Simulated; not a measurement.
# Ce4F2Li2Cl, revPBE: a self-consistent calculation at fixed positions

Program: an electronic-structure code (development build), plane waves with its own PAW datasets. The cell is a crystal's, with a point defect. It was generated, and needn't be a real material.

## Input

Lengths are in Å, energies in eV and positions fractional. Keys for the starting density, mixing and convergence are left out.

```yaml
crystal:
  lattice:
    - [-0.011327, 5.954193, -0.092863]
    - [5.807716, -0.011327, 0.016717]
    - [2.88519, 3.043673, -4.681514]
  atoms:
    - { symbol: Ce, position: [0.365682, 0.298438, 0.75635], spin: 1.0 }
    - { symbol: Ce, position: [0.707839, 0.125217, 0.254445], spin: 1.0 }
    - { symbol: Ce, position: [0.880261, 0.963716, 0.743824], spin: 1.0 }
    - { symbol: Ce, position: [0.044081, 0.632, 0.2572], spin: 1.0 }
    - { symbol: F, position: [0.013928, 0.010575, 0.992208], spin: 0.0 }
    - { symbol: F, position: [0.758988, 0.251811, 0.502086], spin: 0.0 }
    - { symbol: Li, position: [0.505231, 0.484774, 0.996524], spin: 0.0 }
    - { symbol: Li, position: [0.254979, 0.751998, 0.505182], spin: 0.0 }
    - { symbol: Cl, position: [0.557935, 0.607194, 0.246549], spin: 0.0 }
kpoints:
  mp_grid: { grid: [4, 4, 4], shift: [0.5, 0.0, 0.0] }
magnetization:
  spin_polarized: true
scf:
  occupations: { method: fermi_dirac }
  lower_state_search: "off"
hamiltonian:
  pseudopotentials: { kind: paw }
  xc: revpbe
basis:
  ecutwfc: 420
```

## Result

- Free energy: -29438.9846 eV per cell, -3270.9983 eV per atom (its zero depends on the PAW datasets)
- Energy extrapolated to zero smearing: -29438.6466 eV per cell
- Valence electrons: 75
- k-points at the start of the run: 32
- Spin: collinear
- Total spin moment of the cell: about 4.0 μB

Electrons near each atom are the smooth valence density's integral over a sphere (radii in Å: Ce 1.40, F 0.96, Li 1.40, Cl 1.28). The spheres may overlap, only waves up to 11 Å⁻¹ are summed, and the values aren't ionic charges. The spin moments are the program's own, from other spheres that don't overlap.

| Atom | Electrons | Spin moment, μB |
|---|---|---|
| Ce 1 | 9.89 | 0.56 |
| Ce 2 | 9.71 | 0.70 |
| Ce 3 | 9.78 | 0.61 |
| Ce 4 | 9.71 | 0.76 |
| F 5 | 6.99 | 0.00 |
| F 6 | 6.97 | 0.00 |
| Li 7 | 3.28 | 0.01 |
| Li 8 | 3.22 | 0.01 |
| Cl 9 | 6.67 | 0.00 |

Long-wave Fourier components of the smooth valence density, as its integral over the cell times exp(-iG·r), in electrons:

| h k l | d, Å | Re | Im |
|---|---|---|---|
| 1 0 1 | 5.083 | 10.9 | -4.88 |
| 1 0 0 | 4.941 | 5.40 | 10.4 |
| 0 1 0 | 4.936 | 5.39 | -6.89 |
| 0 1 1 | 4.911 | 12.9 | 12.3 |
| 0 0 1 | 4.642 | -0.45 | -4.45 |
| 1 -1 0 | 4.165 | 4.95 | 1.75 |
| 1 1 1 | 4.149 | -3.81 | -2.79 |
| 1 -1 1 | 3.140 | 15.3 | 13.2 |
| 1 1 2 | 3.121 | 11.3 | -14.9 |
| 1 1 0 | 3.067 | 16.4 | 12.2 |
| 1 -1 -1 | 3.061 | 14.1 | -13.9 |
| 2 0 1 | 2.976 | -1.87 | -4.25 |
| 0 2 1 | 2.904 | -2.53 | -0.12 |
| 1 0 2 | 2.781 | 3.60 | -0.11 |

This state isn't known to be the ground state. An open f shell has many self-consistent states, and a run often ends in a higher one.
